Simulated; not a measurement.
# Ru4S8, PBE +U: a self-consistent calculation at fixed positions

Program: an electronic-structure code (development build), plane waves with its own PAW datasets. The cell matches entry 9014753 of the Crystallography Open Database, at 1.017 times its volume per atom.

## Input

Lengths are in Å, energies in eV and positions fractional. Keys for the starting density, mixing and convergence are left out.

```yaml
crystal:
  lattice:
    - [6.67424322, 0.0, 0.0]
    - [0.0, 6.67424322, 0.0]
    - [0.0, 0.0, 6.67424322]
  atoms:
    - { symbol: Ru, position: [0.0, 0.0, 0.0] }
    - { symbol: Ru, position: [0.5, 0.0, 0.5] }
    - { symbol: Ru, position: [0.5, 0.5, 0.0] }
    - { symbol: Ru, position: [0.0, 0.5, 0.5] }
    - { symbol: S, position: [0.625, 0.625, 0.625] }
    - { symbol: S, position: [0.875, 0.375, 0.125] }
    - { symbol: S, position: [0.125, 0.875, 0.375] }
    - { symbol: S, position: [0.375, 0.125, 0.875] }
    - { symbol: S, position: [0.375, 0.375, 0.375] }
    - { symbol: S, position: [0.125, 0.625, 0.875] }
    - { symbol: S, position: [0.875, 0.125, 0.625] }
    - { symbol: S, position: [0.625, 0.875, 0.125] }
kpoints:
  mp_grid: { grid: [3, 3, 3], shift: [0.0, 0.0, 0.0] }
magnetization:
  spin_polarized: false
scf:
  occupations: { method: fermi_dirac, width: 0.0863 }
hamiltonian:
  pseudopotentials: { kind: paw }
  xc: pbe
  hubbard:
    projectors: all-electron-ortho-atomic
    sites: [{ species: Ru, l: d, u_eff: 1.67 }]
total_charge: -1
basis:
  ecutwfc: 420
```

## Result

- Free energy: -30711.7291 eV per cell, -2559.3108 eV per atom (its zero depends on the PAW datasets)
- Energy extrapolated to zero smearing: -30711.6296 eV per cell
- Valence electrons: 113
- k-points at the start of the run: 4
- Spin: not polarised

Electrons near each atom are the smooth valence density's integral over a sphere (radii in Å: Ru 1.40, S 1.32). The spheres may overlap, only waves up to 11 Å⁻¹ are summed, and the values aren't ionic charges.

| Atom | Electrons |
|---|---|
| Ru 1 | 14.55 |
| Ru 2 | 14.55 |
| Ru 3 | 14.55 |
| Ru 4 | 14.55 |
| S 5 | 4.98 |
| S 6 | 4.98 |
| S 7 | 4.98 |
| S 8 | 4.98 |
| S 9 | 4.98 |
| S 10 | 4.98 |
| S 11 | 4.98 |
| S 12 | 4.98 |

Eigenvalues of the Hubbard occupation matrices (for one spin):

- Ru 1 4d: 0.41 0.41 0.89 0.89 0.95
- Ru 2 4d: 0.41 0.41 0.89 0.89 0.95
- Ru 3 4d: 0.41 0.41 0.89 0.89 0.95
- Ru 4 4d: 0.41 0.41 0.89 0.89 0.95

Long-wave Fourier components of the smooth valence density, as its integral over the cell times exp(-iG·r), in electrons:

| h k l | d, Å | Re | Im |
|---|---|---|---|
| 1 1 1 | 3.853 | 36.0 | 0.00 |
| 1 1 -1 | 3.853 | 36.0 | 0.00 |
| 1 -1 1 | 3.853 | 36.0 | 0.00 |
| 1 -1 -1 | 3.853 | 36.0 | 0.00 |
| 0 0 2 | 3.337 | 41.8 | 0.00 |
| 0 2 0 | 3.337 | 41.8 | 0.00 |
| 2 0 0 | 3.337 | 41.8 | 0.00 |
| 0 2 1 | 2.985 | 14.0 | 0.00 |
| 0 2 -1 | 2.985 | -14.0 | 0.00 |
| 1 0 2 | 2.985 | 14.0 | 0.00 |
| 1 0 -2 | 2.985 | -14.0 | 0.00 |
| 2 1 0 | 2.985 | 14.0 | 0.00 |
| 2 -1 0 | 2.985 | -14.0 | 0.00 |
| 1 1 2 | 2.725 | -8.37 | 0.00 |

This state isn't known to be the ground state.
